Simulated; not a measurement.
# NiCl2, a composed functional: a self-consistent calculation at fixed positions

Program: an electronic-structure code (development build), plane waves with its own PAW datasets. The cell is a known structure type with other elements put in, then strained and with its atoms displaced. It was generated, and needn't be a real material.

## Input

Lengths are in Å, energies in eV and positions fractional. Keys for the starting density, mixing and convergence are left out.

```yaml
crystal:
  lattice:
    - [1.734585, 3.039385, -0.014119]
    - [-1.695164, 3.016625, -0.002989]
    - [-0.018418, -0.016345, 5.732134]
  atoms:
    - { symbol: Ni, position: [0.995544, 0.988732, 0.982177] }
    - { symbol: Cl, position: [0.313966, 0.351655, 0.252479] }
    - { symbol: Cl, position: [0.805633, 0.498204, 0.732243] }
kpoints:
  mp_grid: { grid: [6, 6, 3], shift: [0.0, 0.0, 0.0] }
magnetization:
  spin_polarized: false
scf:
  occupations: { method: fermi_dirac }
  lower_state_search: "off"
hamiltonian:
  pseudopotentials: { kind: paw }
  xc: { exchange: { b88: 0.24, slater: 0.76 }, correlation: lyp }
basis:
  ecutwfc: 420
```

## Result

- Free energy: -7851.1969 eV per cell, -2617.0656 eV per atom (its zero depends on the PAW datasets)
- Energy extrapolated to zero smearing: -7851.1054 eV per cell
- Valence electrons: 32
- k-points at the start of the run: 56
- Spin: not polarised

Electrons near each atom are the smooth valence density's integral over a sphere (radii in Å: Ni 1.38, Cl 1.28). The spheres may overlap, only waves up to 11 Å⁻¹ are summed, and the values aren't ionic charges.

| Atom | Electrons |
|---|---|
| Ni 1 | 17.40 |
| Cl 2 | 6.09 |
| Cl 3 | 6.19 |

Long-wave Fourier components of the smooth valence density, as its integral over the cell times exp(-iG·r), in electrons:

| h k l | d, Å | Re | Im |
|---|---|---|---|
| 0 0 1 | 5.732 | 15.6 | 1.79 |
| 1 1 0 | 3.028 | 10.6 | 1.04 |
| 1 0 0 | 3.001 | 13.3 | 0.44 |
| 0 1 0 | 2.967 | 7.99 | -1.84 |
| 0 0 2 | 2.866 | 6.52 | 2.35 |
| 1 1 -1 | 2.683 | 7.69 | -0.43 |
| 1 1 1 | 2.671 | 17.7 | 3.43 |
| 1 0 -1 | 2.668 | 17.8 | -3.37 |
| 1 0 1 | 2.650 | 7.28 | 3.61 |
| 0 1 1 | 2.638 | 10.6 | 1.19 |
| 0 1 -1 | 2.632 | 15.1 | 0.59 |
| 1 1 -2 | 2.087 | 12.4 | -1.36 |
| 1 0 -2 | 2.081 | 10.4 | -2.01 |
| 1 1 2 | 2.076 | 11.2 | 3.63 |

This state isn't known to be the ground state.
